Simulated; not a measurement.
# KTiN3, r2SCAN: a self-consistent calculation at fixed positions

Program: an electronic-structure code (development build), plane waves with its own PAW datasets. The cell is a known structure type with other elements put in, at an estimated volume. It was generated, and needn't be a real material.

## Input

Lengths are in Å, energies in eV and positions fractional. Keys for the starting density, mixing and convergence are left out.

```yaml
crystal:
  lattice:
    - [4.01393171, 0.0, 0.0]
    - [0.0, 4.01393171, 0.0]
    - [0.0, 0.0, 4.03219582]
  atoms:
    - { symbol: K, position: [0.0, 0.0, 0.0] }
    - { symbol: Ti, position: [0.5, 0.5, 0.5] }
    - { symbol: "N", position: [0.5, 0.5, 0.0] }
    - { symbol: "N", position: [0.5, 0.0, 0.5] }
    - { symbol: "N", position: [0.0, 0.5, 0.5] }
kpoints:
  mp_grid: { grid: [5, 5, 5], shift: [0.0, 0.0, 0.0] }
magnetization:
  spin_polarized: false
scf:
  occupations: { method: cold, width: 0.2476 }
  lower_state_search: "off"
hamiltonian:
  pseudopotentials: { kind: paw }
  xc: r2scan
basis:
  ecutwfc: 500
```

## Result

- Free energy: -5199.5482 eV per cell, -1039.9096 eV per atom (its zero depends on the PAW datasets)
- Energy extrapolated to zero smearing: -5199.5355 eV per cell
- Valence electrons: 36
- k-points at the start of the run: 18
- Spin: not polarised

Electrons near each atom are the smooth valence density's integral over a sphere (radii in Å: K 1.40, Ti 1.40, N 1.02). The spheres may overlap, only waves up to 11 Å⁻¹ are summed, and the values aren't ionic charges.

| Atom | Electrons |
|---|---|
| K 1 | 7.97 |
| Ti 2 | 11.90 |
| N 3 | 4.60 |
| N 4 | 4.61 |
| N 5 | 4.61 |

Long-wave Fourier components of the smooth valence density, as its integral over the cell times exp(-iG·r), in electrons:

| h k l | d, Å | Re | Im |
|---|---|---|---|
| 0 0 1 | 4.032 | -6.48 | 0.00 |
| 0 1 0 | 4.014 | -6.47 | 0.00 |
| 1 0 0 | 4.014 | -6.47 | 0.00 |
| 0 1 1 | 2.845 | 8.55 | 0.00 |
| 0 1 -1 | 2.845 | 8.55 | 0.00 |
| 1 0 1 | 2.845 | 8.55 | 0.00 |
| 1 0 -1 | 2.845 | 8.55 | 0.00 |
| 1 1 0 | 2.838 | 8.53 | 0.00 |
| 1 -1 0 | 2.838 | 8.53 | 0.00 |
| 1 1 1 | 2.321 | 5.66 | 0.00 |
| 1 1 -1 | 2.321 | 5.66 | 0.00 |
| 1 -1 1 | 2.321 | 5.66 | 0.00 |
| 1 -1 -1 | 2.321 | 5.66 | 0.00 |
| 0 0 2 | 2.016 | 13.9 | 0.00 |

This state isn't known to be the ground state.
